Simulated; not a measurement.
# Ti2S6Sr2, r2SCAN: a self-consistent calculation at fixed positions

Program: an electronic-structure code (development build), plane waves with its own PAW datasets. The cell is a known structure type with other elements put in, at an estimated volume. It was generated, and needn't be a real material.

## Input

Lengths are in Å, energies in eV and positions fractional. Keys for the starting density, mixing and convergence are left out.

```yaml
crystal:
  lattice:
    - [6.565963, 0.0, 0.0]
    - [-3.28298199, 5.68629346, 0.0]
    - [0.0, 0.0, 5.63491007]
  atoms:
    - { symbol: Ti, position: [0.0, 0.0, 0.0] }
    - { symbol: Ti, position: [0.0, 0.0, 0.5] }
    - { symbol: S, position: [0.1655, 0.331, 0.25] }
    - { symbol: S, position: [0.8345, 0.1655, 0.75] }
    - { symbol: S, position: [0.669, 0.8345, 0.25] }
    - { symbol: S, position: [0.8345, 0.669, 0.75] }
    - { symbol: S, position: [0.1655, 0.8345, 0.25] }
    - { symbol: S, position: [0.331, 0.1655, 0.75] }
    - { symbol: Sr, position: [0.3333, 0.6667, 0.75] }
    - { symbol: Sr, position: [0.6666, 0.3333, 0.25] }
kpoints:
  mp_grid: { grid: [3, 3, 3], shift: [0.0, 0.0, 0.0] }
magnetization:
  spin_polarized: false
scf:
  occupations: { method: fermi_dirac }
  lower_state_search: "off"
hamiltonian:
  pseudopotentials: { kind: paw }
  xc: r2scan
basis:
  ecutwfc: 500
```

## Result

- Free energy: -17571.5405 eV per cell, -1757.1541 eV per atom (its zero depends on the PAW datasets)
- Energy extrapolated to zero smearing: -17571.4948 eV per cell
- Valence electrons: 80
- k-points at the start of the run: 8
- Spin: not polarised

Electrons near each atom are the smooth valence density's integral over a sphere (radii in Å: Ti 1.40, S 1.32, Sr 1.40). The spheres may overlap, only waves up to 11 Å⁻¹ are summed, and the values aren't ionic charges.

| Atom | Electrons |
|---|---|
| Ti 1 | 11.41 |
| Ti 2 | 11.41 |
| S 3 | 5.48 |
| S 4 | 5.48 |
| S 5 | 5.48 |
| S 6 | 5.48 |
| S 7 | 5.48 |
| S 8 | 5.48 |
| Sr 9 | 7.91 |
| Sr 10 | 7.91 |

Long-wave Fourier components of the smooth valence density, as its integral over the cell times exp(-iG·r), in electrons:

| h k l | d, Å | Re | Im |
|---|---|---|---|
| 0 1 0 | 5.686 | 17.8 | 0.00 |
| 1 0 0 | 5.686 | 17.8 | 0.00 |
| 1 -1 0 | 5.686 | 17.8 | 0.00 |
| 0 1 1 | 4.003 | -3.88 | 0.00 |
| 0 1 -1 | 4.003 | 3.88 | 0.00 |
| 1 0 1 | 4.003 | 3.88 | 0.00 |
| 1 0 -1 | 4.003 | -3.88 | 0.00 |
| 1 -1 1 | 4.003 | -3.88 | 0.00 |
| 1 -1 -1 | 4.003 | 3.88 | 0.00 |
| 1 1 0 | 3.283 | 19.3 | 0.00 |
| 1 -2 0 | 3.283 | 19.3 | 0.00 |
| 2 -1 0 | 3.283 | 19.3 | 0.01 |
| 0 2 0 | 2.843 | 2.32 | 0.00 |
| 2 0 0 | 2.843 | 2.32 | 0.00 |

This state isn't known to be the ground state.
